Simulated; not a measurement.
# Bi2O4ISm, a composed functional: a self-consistent calculation at fixed positions

Program: an electronic-structure code (development build), plane waves with its own PAW datasets. The cell is strained, with displaced atoms. It was generated, and needn't be a real material.

## Input

Lengths are in Å, energies in eV and positions fractional. Keys for the starting density, mixing and convergence are left out.

```yaml
crystal:
  lattice:
    - [4.025238, -0.065498, 0.147795]
    - [-0.065498, 4.144869, -0.017123]
    - [0.360116, -0.041721, 9.70117]
  atoms:
    - { symbol: Bi, position: [0.465414, 0.405204, 0.743415] }
    - { symbol: Bi, position: [0.549883, 0.459817, 0.269237] }
    - { symbol: O, position: [0.536942, 0.015257, 0.874163] }
    - { symbol: O, position: [0.049295, 0.491132, 0.864536] }
    - { symbol: O, position: [0.510244, 0.025764, 0.155391] }
    - { symbol: O, position: [0.985868, 0.517752, 0.163207] }
    - { symbol: I, position: [0.023694, 0.999898, 0.484433] }
    - { symbol: Sm, position: [0.00102, 0.058684, 0.99088] }
kpoints:
  mp_grid: { grid: [5, 4, 2], shift: [0.0, 0.5, 0.0] }
magnetization:
  spin_polarized: false
scf:
  occupations: { method: cold, width: 0.0438 }
hamiltonian:
  pseudopotentials: { kind: paw }
  xc: { exchange: r2scan, correlation: pbe }
basis:
  ecutwfc: 500
```

## Result

- Free energy: -42876.3220 eV per cell, -5359.5403 eV per atom (its zero depends on the PAW datasets)
- Energy extrapolated to zero smearing: -42876.3229 eV per cell
- Valence electrons: 87
- k-points at the start of the run: 20
- Spin: not polarised

Electrons near each atom are the smooth valence density's integral over a sphere (radii in Å: Bi 1.40, O 0.95, I 1.40, Sm 1.40). The spheres may overlap, only waves up to 11 Å⁻¹ are summed, and the values aren't ionic charges.

| Atom | Electrons |
|---|---|
| Bi 1 | 12.77 |
| Bi 2 | 12.83 |
| O 3 | 5.73 |
| O 4 | 5.77 |
| O 5 | 5.68 |
| O 6 | 5.73 |
| I 7 | 15.11 |
| Sm 8 | 13.67 |

Long-wave Fourier components of the smooth valence density, as its integral over the cell times exp(-iG·r), in electrons:

| h k l | d, Å | Re | Im |
|---|---|---|---|
| 0 0 1 | 9.681 | 10.9 | -2.05 |
| 0 0 2 | 4.841 | -1.92 | 6.67 |
| 0 1 0 | 4.143 | 4.71 | -13.3 |
| 1 0 0 | 4.016 | 3.87 | -0.59 |
| 0 1 -1 | 3.818 | -3.85 | -4.62 |
| 1 0 1 | 3.810 | 5.38 | 0.82 |
| 0 1 1 | 3.800 | 3.32 | -3.36 |
| 1 0 -1 | 3.616 | -5.84 | 2.40 |
| 0 0 3 | 3.227 | -13.9 | 2.67 |
| 1 0 2 | 3.209 | 35.0 | -0.61 |
| 0 1 -2 | 3.158 | 33.4 | 1.86 |
| 0 1 2 | 3.137 | 35.0 | 4.78 |
| 1 0 -2 | 2.985 | 31.5 | -4.09 |
| 1 -1 0 | 2.930 | 13.7 | -4.45 |

This state isn't known to be the ground state.
